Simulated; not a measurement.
# SnGeAg2Sr, PBE with spin-orbit coupling: a self-consistent calculation at fixed positions

Program: an electronic-structure code (development build), plane waves with its own PAW datasets. The cell is a crystal's, with a point defect. It was generated, and needn't be a real material.

## Input

Lengths are in Å, energies in eV and positions fractional. Keys for the starting density, mixing and convergence are left out.

```yaml
crystal:
  lattice:
    - [0.030446, 4.585583, 0.059344]
    - [4.63205, 0.030446, 0.016762]
    - [2.310814, 2.235669, -5.642148]
  atoms:
    - { symbol: Sn, position: [0.429255, 0.404499, 0.218676] }
    - { symbol: Ge, position: [0.682495, 0.582995, 0.765017] }
    - { symbol: Ag, position: [0.757531, 0.214375, 0.535738] }
    - { symbol: Ag, position: [0.232566, 0.743386, 0.510149] }
    - { symbol: Sr, position: [0.996382, 0.064921, 0.95469] }
kpoints:
  mp_grid: { grid: [4, 4, 3], shift: [0.5, 0.5, 0.5] }
magnetization:
  noncollinear: true
  spin_orbit: true
scf:
  occupations: { method: fermi_dirac, width: 0.0266 }
hamiltonian:
  pseudopotentials: { kind: paw_fr }
  xc: pbe
basis:
  ecutwfc: 420
```

## Result

- Free energy: -29053.1681 eV per cell, -5810.6336 eV per atom (its zero depends on the PAW datasets)
- Energy extrapolated to zero smearing: -29053.1648 eV per cell
- Valence electrons: 76
- k-points at the start of the run: 24
- Spin: spinor wavefunctions, with every site's spin moment under 0.01 μB

Electrons near each atom are the smooth valence density's integral over a sphere (radii in Å: Sn 1.40, Ge 1.40, Ag 1.40, Sr 1.40). The spheres may overlap, only waves up to 11 Å⁻¹ are summed, and the values aren't ionic charges.

| Atom | Electrons |
|---|---|
| Sn 1 | 12.33 |
| Ge 2 | 13.07 |
| Ag 3 | 18.10 |
| Ag 4 | 18.11 |
| Sr 5 | 8.04 |

Long-wave Fourier components of the smooth valence density, as its integral over the cell times exp(-iG·r), in electrons:

| h k l | d, Å | Re | Im |
|---|---|---|---|
| 0 0 1 | 5.679 | -22.3 | 7.81 |
| 0 1 0 | 4.299 | -9.87 | -2.41 |
| 1 0 0 | 4.289 | -5.29 | 6.18 |
| 0 1 1 | 4.278 | -8.00 | -2.85 |
| 1 0 1 | 4.214 | -15.7 | 7.10 |
| 1 1 1 | 3.280 | -3.48 | -5.81 |
| 1 -1 0 | 3.237 | -4.86 | -2.51 |
| 1 0 -1 | 2.957 | 14.7 | -4.19 |
| 0 1 -1 | 2.941 | 6.43 | -2.70 |
| 0 1 2 | 2.921 | 14.2 | 1.43 |
| 1 0 2 | 2.883 | 16.7 | -2.36 |
| 1 1 0 | 2.869 | 31.1 | -0.26 |
| 0 0 2 | 2.839 | 10.1 | -5.63 |
| 1 -1 -1 | 2.828 | 26.1 | 0.85 |

This state isn't known to be the ground state.
